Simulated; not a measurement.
# AlIn, a composed functional: a self-consistent calculation at fixed positions

Program: an electronic-structure code (development build), plane waves with its own PAW datasets. The cell is a known structure type with other elements put in, then strained and with its atoms displaced. It was generated, and needn't be a real material.

## Input

Lengths are in Å, energies in eV and positions fractional. Keys for the starting density, mixing and convergence are left out.

```yaml
crystal:
  lattice:
    - [0.05114, 2.681982, 3.02502]
    - [3.107412, -0.051012, 3.127172]
    - [3.156158, 2.83288, -0.099758]
  atoms:
    - { symbol: Al, position: [0.7685, 0.736814, 0.721311] }
    - { symbol: In, position: [0.999411, 0.004837, 0.986137] }
kpoints:
  mp_grid: { grid: [5, 5, 5], shift: [0.0, 0.0, 0.0] }
magnetization:
  spin_polarized: false
scf:
  occupations: { method: fermi_dirac }
  lower_state_search: "off"
hamiltonian:
  pseudopotentials: { kind: paw }
  xc: { exchange: r2scan, correlation: pbe }
basis:
  ecutwfc: 500
```

## Result

- Free energy: -6150.5567 eV per cell, -3075.2783 eV per atom (its zero depends on the PAW datasets)
- Energy extrapolated to zero smearing: -6150.5361 eV per cell
- Valence electrons: 16
- k-points at the start of the run: 63
- Spin: not polarised

Electrons near each atom are the smooth valence density's integral over a sphere (radii in Å: Al 1.40, In 1.40). The spheres may overlap, only waves up to 11 Å⁻¹ are summed, and the values aren't ionic charges.

| Atom | Electrons |
|---|---|
| Al 1 | 2.08 |
| In 2 | 11.61 |

Long-wave Fourier components of the smooth valence density, as its integral over the cell times exp(-iG·r), in electrons:

| h k l | d, Å | Re | Im |
|---|---|---|---|
| 0 0 1 | 3.575 | 8.46 | 1.59 |
| 0 1 0 | 3.494 | 8.43 | 0.53 |
| 1 1 1 | 3.413 | 8.47 | -0.24 |
| 1 0 0 | 3.332 | 8.31 | 0.73 |
| 1 1 0 | 3.120 | 7.25 | -0.20 |
| 0 1 1 | 3.105 | 7.23 | 0.32 |
| 1 0 1 | 2.777 | 6.69 | 0.61 |
| 1 2 1 | 2.204 | 5.29 | 0.14 |
| 1 0 -1 | 2.198 | 5.27 | -0.42 |
| 0 1 -1 | 2.149 | 5.11 | -0.60 |
| 1 1 2 | 2.106 | 4.99 | 0.73 |
| 1 -1 0 | 2.036 | 4.81 | 0.18 |
| 2 1 1 | 2.007 | 4.73 | 0.31 |
| 1 1 -1 | 1.903 | 4.28 | -0.69 |

This state isn't known to be the ground state.
